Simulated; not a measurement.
# CeCuGa3, PBE: a self-consistent calculation at fixed positions

Program: an electronic-structure code (development build), plane waves with its own PAW datasets. The cell is strained, with displaced atoms. It was generated, and needn't be a real material.

## Input

Lengths are in Å, energies in eV and positions fractional. Keys for the starting density, mixing and convergence are left out.

```yaml
crystal:
  lattice:
    - [0.019162, 4.339349, -0.004601]
    - [4.272869, 0.019162, 0.017629]
    - [2.124362, 2.184907, -5.160596]
  atoms:
    - { symbol: Ce, position: [0.12652, 0.120444, 0.742161], spin: 1, spin_axis: [1.0, 0.0, 0.0] }
    - { symbol: Cu, position: [0.548895, 0.512389, 0.952611], spin: 1, spin_axis: [-0.5, 0.86602, 0.0] }
    - { symbol: Ga, position: [0.914547, 0.381124, 0.243594] }
    - { symbol: Ga, position: [0.366699, 0.875855, 0.236426] }
    - { symbol: Ga, position: [0.772426, 0.716197, 0.499901] }
kpoints:
  mp_grid: { grid: [5, 5, 4], shift: [0.0, 0.5, 0.5] }
magnetization:
  noncollinear: true
  spin_orbit: false
scf:
  occupations: { method: fermi_dirac }
hamiltonian:
  pseudopotentials: { kind: paw }
  xc: pbe
basis:
  ecutwfc: 420
```

## Result

- Free energy: -24551.8750 eV per cell, -4910.3750 eV per atom (its zero depends on the PAW datasets)
- Energy extrapolated to zero smearing: -24551.7546 eV per cell
- Valence electrons: 70
- k-points at the start of the run: 50
- Spin: spinor wavefunctions
- Total spin moment of the cell: about (0.7, 0.0, 0.0) μB

Electrons near each atom are the smooth valence density's integral over a sphere (radii in Å: Ce 1.40, Cu 1.40, Ga 1.40). The spheres may overlap, only waves up to 11 Å⁻¹ are summed, and the values aren't ionic charges. The spin moments are the program's own, under a smooth weight round each atom that overlaps its neighbours', so an atom can show some of a neighbour's spin and they needn't add up to the total.

| Atom | Electrons | Spin moment (x, y, z), μB |
|---|---|---|
| Ce 1 | 9.26 | 0.61, 0.00, 0.00 |
| Cu 2 | 18.68 | 0.00, 0.00, 0.00 |
| Ga 3 | 12.14 | 0.00, 0.00, 0.00 |
| Ga 4 | 12.13 | 0.00, 0.00, 0.00 |
| Ga 5 | 12.34 | 0.00, 0.00, 0.00 |

Long-wave Fourier components of the smooth valence density, as its integral over the cell times exp(-iG·r), in electrons:

| h k l | d, Å | Re | Im |
|---|---|---|---|
| 0 0 1 | 5.167 | 6.21 | -9.03 |
| 1 0 1 | 4.004 | -15.8 | -7.65 |
| 1 0 0 | 3.998 | -7.32 | 8.03 |
| 0 1 0 | 3.960 | -13.7 | 7.10 |
| 0 1 1 | 3.937 | -8.74 | -8.05 |
| 1 1 1 | 3.058 | 10.4 | 0.74 |
| 1 -1 0 | 3.031 | 9.27 | -5.29 |
| 1 0 2 | 2.701 | -17.3 | 9.19 |
| 1 0 -1 | 2.695 | -13.6 | -1.79 |
| 0 1 -1 | 2.693 | -13.6 | -5.78 |
| 0 1 2 | 2.671 | -15.8 | 3.06 |
| 1 1 0 | 2.637 | 2.29 | -25.7 |
| 1 1 2 | 2.627 | 4.41 | 22.1 |
| 1 -1 1 | 2.623 | 5.85 | 23.9 |

This state isn't known to be the ground state. An open f shell has many self-consistent states, and a run often ends in a higher one.
